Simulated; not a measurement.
# In4Sb8Se16Br4, a composed functional: a self-consistent calculation at fixed positions

Program: an electronic-structure code (development build), plane waves with its own PAW datasets. The cell is a slab in vacuum. It was generated, and needn't be a real material.

## Input

Lengths are in Å, energies in eV and positions fractional. Keys for the starting density, mixing and convergence are left out.

```yaml
crystal:
  lattice:
    - [11.531552, 0.0, 0.0]
    - [4.177419, 9.076121, 0.0]
    - [0.0, 0.0, 24.52540031]
  atoms:
    - { symbol: In, position: [0.546844, 0.096657, 0.39581707] }
    - { symbol: In, position: [0.501447, 0.056365, 0.55536303] }
    - { symbol: In, position: [0.413159, 0.852261, 0.44559522] }
    - { symbol: In, position: [0.367762, 0.810591, 0.60612728] }
    - { symbol: Sb, position: [0.774599, 0.313551, 0.34657946] }
    - { symbol: Sb, position: [0.734572, 0.269161, 0.51008536] }
    - { symbol: Sb, position: [0.190334, 0.632593, 0.49337744] }
    - { symbol: Sb, position: [0.143285, 0.589452, 0.65342054] }
    - { symbol: Sb, position: [0.895746, 0.669996, 0.39034113] }
    - { symbol: Sb, position: [0.857726, 0.626181, 0.55037522] }
    - { symbol: Sb, position: [0.060014, 0.278968, 0.45340945] }
    - { symbol: Sb, position: [0.022751, 0.233972, 0.61271544] }
    - { symbol: Se, position: [0.338251, 0.06671, 0.37485435] }
    - { symbol: Se, position: [0.299854, 0.022752, 0.53528239] }
    - { symbol: Se, position: [0.624043, 0.885193, 0.46738433] }
    - { symbol: Se, position: [0.583391, 0.833822, 0.62874768] }
    - { symbol: Se, position: [0.82901, 0.471099, 0.44870011] }
    - { symbol: Se, position: [0.798575, 0.415416, 0.60920596] }
    - { symbol: Se, position: [0.131167, 0.480143, 0.39090543] }
    - { symbol: Se, position: [0.086476, 0.432646, 0.55244324] }
    - { symbol: Se, position: [0.768909, 0.11253, 0.4159968] }
    - { symbol: Se, position: [0.724293, 0.067144, 0.57428967] }
    - { symbol: Se, position: [0.188053, 0.841142, 0.4267169] }
    - { symbol: Se, position: [0.150101, 0.788802, 0.5863677] }
    - { symbol: Se, position: [0.022052, 0.16496, 0.35574835] }
    - { symbol: Se, position: [0.981203, 0.117961, 0.51404449] }
    - { symbol: Se, position: [0.939693, 0.78526, 0.48577205] }
    - { symbol: Se, position: [0.89385, 0.745066, 0.64367015] }
    - { symbol: Br, position: [0.429362, 0.283978, 0.48243129] }
    - { symbol: Br, position: [0.392104, 0.2326, 0.64675539] }
    - { symbol: Br, position: [0.528548, 0.667744, 0.35781636] }
    - { symbol: Br, position: [0.490099, 0.621597, 0.51814039] }
kpoints:
  mp_grid: { grid: [2, 2, 1], shift: [0.5, 0.5, 0.0] }
magnetization:
  spin_polarized: false
scf:
  occupations: { method: fermi_dirac }
  lower_state_search: "off"
hamiltonian:
  pseudopotentials: { kind: paw }
  xc: { exchange: { rpw86: 0.65, rpbe: 0.35 }, correlation: pbe }
efield:
  axis: 3
  dipole_correction: true
basis:
  ecutwfc: 420
```

## Result

- Free energy: -173815.1587 eV per cell, -5431.7237 eV per atom (its zero depends on the PAW datasets)
- Energy extrapolated to zero smearing: -173814.9662 eV per cell
- Valence electrons: 456
- k-points at the start of the run: 2
- Spin: not polarised

Electrons near each atom are the smooth valence density's integral over a sphere (radii in Å: In 1.40, Sb 1.40, Se 1.40, Br 1.40). The spheres may overlap, only waves up to 11 Å⁻¹ are summed, and the values aren't ionic charges.

| Atom | Electrons |
|---|---|
| In 1 | 11.43 |
| In 2 | 11.48 |
| In 3 | 11.47 |
| In 4 | 11.42 |
| Sb 5 | 12.91 |
| Sb 6 | 13.01 |
| Sb 7 | 12.98 |
| Sb 8 | 12.92 |
| Sb 9 | 12.91 |
| Sb 10 | 13.04 |
| Sb 11 | 13.03 |
| Sb 12 | 12.96 |
| Se 13 | 14.91 |
| Se 14 | 15.12 |
| Se 15 | 15.08 |
| Se 16 | 14.86 |
| Se 17 | 15.01 |
| Se 18 | 15.00 |
| Se 19 | 14.91 |
| Se 20 | 15.02 |
| Se 21 | 14.96 |
| Se 22 | 14.93 |
| Se 23 | 14.90 |
| Se 24 | 15.00 |
| Se 25 | 14.88 |
| Se 26 | 15.02 |
| Se 27 | 14.99 |
| Se 28 | 14.89 |
| Br 29 | 6.10 |
| Br 30 | 5.99 |
| Br 31 | 6.00 |
| Br 32 | 6.08 |

Long-wave Fourier components of the smooth valence density, as its integral over the cell times exp(-iG·r), in electrons:

| h k l | d, Å | Re | Im |
|---|---|---|---|
| 0 0 1 | 24.525 | -379 | 2.08 |
| 0 0 2 | 12.263 | 197 | -2.37 |
| 1 0 0 | 10.475 | 64.7 | 16.7 |
| 1 0 1 | 9.633 | -49.9 | -12.5 |
| 1 0 -1 | 9.633 | -55.8 | -14.9 |
| 0 1 0 | 9.076 | 29.1 | 7.24 |
| 1 1 0 | 8.960 | -43.4 | -26.3 |
| 0 1 1 | 8.512 | -62.5 | -17.4 |
| 0 1 -1 | 8.512 | 5.61 | 2.71 |
| 1 1 1 | 8.416 | 16.1 | 8.44 |
| 1 1 -1 | 8.416 | 52.4 | 32.8 |
| 0 0 3 | 8.175 | -17.1 | 0.71 |
| 1 0 2 | 7.965 | 24.9 | 5.44 |
| 1 0 -2 | 7.965 | 26.4 | 7.95 |

This state isn't known to be the ground state.
